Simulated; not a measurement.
# Pd2Cu2S10Rb2, r2SCAN: a self-consistent calculation at fixed positions

Program: an electronic-structure code (development build), plane waves with its own PAW datasets. The cell is a known structure type with other elements put in, at an estimated volume. It was generated, and needn't be a real material.

## Input

Lengths are in Å, energies in eV and positions fractional. Keys for the starting density, mixing and convergence are left out.

```yaml
crystal:
  lattice:
    - [5.97994495, 0.0, 0.0]
    - [0.0, 6.94966556, 0.0]
    - [-1.82919602, 0.0, 8.40351994]
  atoms:
    - { symbol: Pd, position: [0.5, 0.0, 0.5] }
    - { symbol: Pd, position: [0.5, 0.5, 0.5] }
    - { symbol: Cu, position: [0.1108, 0.25, 0.6099] }
    - { symbol: Cu, position: [0.8892, 0.75, 0.3901] }
    - { symbol: S, position: [0.724, 0.25, 0.6359] }
    - { symbol: S, position: [0.276, 0.75, 0.3641] }
    - { symbol: S, position: [0.7088, 0.25, 0.8933] }
    - { symbol: S, position: [0.2912, 0.75, 0.1067] }
    - { symbol: S, position: [0.0432, 0.75, 0.6597] }
    - { symbol: S, position: [0.9568, 0.25, 0.3403] }
    - { symbol: S, position: [0.3115, 0.9874, 0.7129] }
    - { symbol: S, position: [0.6885, 0.4874, 0.2871] }
    - { symbol: S, position: [0.6885, 0.0126, 0.2871] }
    - { symbol: S, position: [0.3115, 0.5126, 0.7129] }
    - { symbol: Rb, position: [0.2553, 0.25, 0.0493] }
    - { symbol: Rb, position: [0.7447, 0.75, 0.9507] }
kpoints:
  mp_grid: { grid: [3, 3, 2], shift: [0.0, 0.5, 0.5] }
magnetization:
  spin_polarized: false
scf:
  occupations: { method: fermi_dirac }
  lower_state_search: "off"
hamiltonian:
  pseudopotentials: { kind: paw }
  xc: r2scan
basis:
  ecutwfc: 500
```

## Result

- Free energy: -42855.7159 eV per cell, -2678.4822 eV per atom (its zero depends on the PAW datasets)
- Energy extrapolated to zero smearing: -42855.7152 eV per cell
- Valence electrons: 152
- k-points at the start of the run: 6
- Spin: not polarised

Electrons near each atom are the smooth valence density's integral over a sphere (radii in Å: Pd 1.40, Cu 1.40, S 1.32, Rb 1.40). The spheres may overlap, only waves up to 11 Å⁻¹ are summed, and the values aren't ionic charges.

| Atom | Electrons |
|---|---|
| Pd 1 | 17.50 |
| Pd 2 | 17.50 |
| Cu 3 | 18.80 |
| Cu 4 | 18.80 |
| S 5 | 5.44 |
| S 6 | 5.44 |
| S 7 | 5.21 |
| S 8 | 5.21 |
| S 9 | 5.27 |
| S 10 | 5.27 |
| S 11 | 5.35 |
| S 12 | 5.35 |
| S 13 | 5.35 |
| S 14 | 5.35 |
| Rb 15 | 7.48 |
| Rb 16 | 7.48 |

Long-wave Fourier components of the smooth valence density, as its integral over the cell times exp(-iG·r), in electrons:

| h k l | d, Å | Re | Im |
|---|---|---|---|
| 0 0 1 | 8.403 | -56.0 | 0.00 |
| 1 0 0 | 5.843 | -7.44 | 0.00 |
| 1 0 -1 | 5.362 | -10.1 | 0.00 |
| 0 1 1 | 5.356 | 21.5 | 0.00 |
| 0 1 -1 | 5.356 | -21.5 | 0.00 |
| 1 1 0 | 4.472 | -14.2 | 0.00 |
| 1 -1 0 | 4.472 | 14.2 | 0.00 |
| 1 0 1 | 4.380 | 20.7 | 0.00 |
| 1 1 -1 | 4.245 | -3.42 | 0.00 |
| 1 -1 -1 | 4.245 | 3.42 | 0.00 |
| 0 0 2 | 4.202 | 27.9 | 0.00 |
| 1 0 -2 | 3.818 | 12.7 | 0.00 |
| 1 1 1 | 3.706 | 14.0 | 0.00 |
| 1 -1 1 | 3.706 | -14.0 | 0.00 |

This state isn't known to be the ground state.
